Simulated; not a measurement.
# NdLiCs2Cl6, r2SCAN: a self-consistent calculation at fixed positions

Program: an electronic-structure code (development build), plane waves with its own PAW datasets. The cell is a known structure type with other elements put in, at an estimated volume. It was generated, and needn't be a real material.

## Input

Lengths are in Å, energies in eV and positions fractional. Keys for the starting density, mixing and convergence are left out.

```yaml
crystal:
  lattice:
    - [0.0, 5.21145711, 5.21145711]
    - [5.21145711, 0.0, 5.21145711]
    - [5.21145711, 5.21145711, 0.0]
  atoms:
    - { symbol: Nd, position: [0.0, 0.0, 0.0], spin: 3.0 }
    - { symbol: Li, position: [0.5, 0.5, 0.5] }
    - { symbol: Cs, position: [0.25, 0.25, 0.25] }
    - { symbol: Cs, position: [0.75, 0.75, 0.75] }
    - { symbol: Cl, position: [0.736977869, 0.263022131, 0.263022131] }
    - { symbol: Cl, position: [0.263022131, 0.736977869, 0.736977869] }
    - { symbol: Cl, position: [0.263022131, 0.736977869, 0.263022131] }
    - { symbol: Cl, position: [0.736977869, 0.263022131, 0.736977869] }
    - { symbol: Cl, position: [0.263022131, 0.263022131, 0.736977869] }
    - { symbol: Cl, position: [0.736977869, 0.736977869, 0.263022131] }
kpoints:
  mp_grid: { grid: [3, 3, 3], shift: [0.0, 0.0, 0.0] }
magnetization:
  spin_polarized: true
scf:
  occupations: { method: fermi_dirac, width: 0.0171 }
hamiltonian:
  pseudopotentials: { kind: paw }
  xc: r2scan
basis:
  ecutwfc: 500
```

## Result

- Free energy: -25447.6792 eV per cell, -2544.7679 eV per atom (its zero depends on the PAW datasets)
- Energy extrapolated to zero smearing: -25447.6792 eV per cell
- Valence electrons: 77
- k-points at the start of the run: 4
- Spin: collinear
- Total spin moment of the cell: about 3.0 μB

Electrons near each atom are the smooth valence density's integral over a sphere (radii in Å: Nd 1.40, Li 1.40, Cs 1.40, Cl 1.28). The spheres may overlap, only waves up to 11 Å⁻¹ are summed, and the values aren't ionic charges. The spin moments are the program's own, from other spheres that don't overlap.

| Atom | Electrons | Spin moment, μB |
|---|---|---|
| Nd 1 | 11.40 | 3.01 |
| Li 2 | 2.81 | 0.00 |
| Cs 3 | 6.68 | 0.00 |
| Cs 4 | 6.68 | 0.00 |
| Cl 5 | 6.26 | -0.01 |
| Cl 6 | 6.26 | -0.01 |
| Cl 7 | 6.26 | -0.01 |
| Cl 8 | 6.26 | -0.01 |
| Cl 9 | 6.26 | -0.01 |
| Cl 10 | 6.26 | -0.01 |

Long-wave Fourier components of the smooth valence density, as its integral over the cell times exp(-iG·r), in electrons:

| h k l | d, Å | Re | Im |
|---|---|---|---|
| 0 0 1 | 6.018 | 5.60 | 0.00 |
| 0 1 0 | 6.018 | 5.60 | 0.00 |
| 1 0 0 | 6.018 | 5.60 | 0.00 |
| 1 1 1 | 6.018 | 5.60 | 0.00 |
| 0 1 1 | 5.212 | 12.1 | 0.00 |
| 1 0 1 | 5.212 | 12.1 | 0.00 |
| 1 1 0 | 5.212 | 12.1 | 0.00 |
| 0 1 -1 | 3.685 | 9.62 | 0.00 |
| 1 0 -1 | 3.685 | 9.62 | 0.00 |
| 1 1 2 | 3.685 | 9.62 | 0.00 |
| 1 2 1 | 3.685 | 9.62 | 0.00 |
| 1 -1 0 | 3.685 | 9.62 | 0.00 |
| 2 1 1 | 3.685 | 9.62 | 0.00 |
| 0 1 2 | 3.143 | 5.63 | 0.00 |

This state isn't known to be the ground state. An open f shell has many self-consistent states, and a run often ends in a higher one.
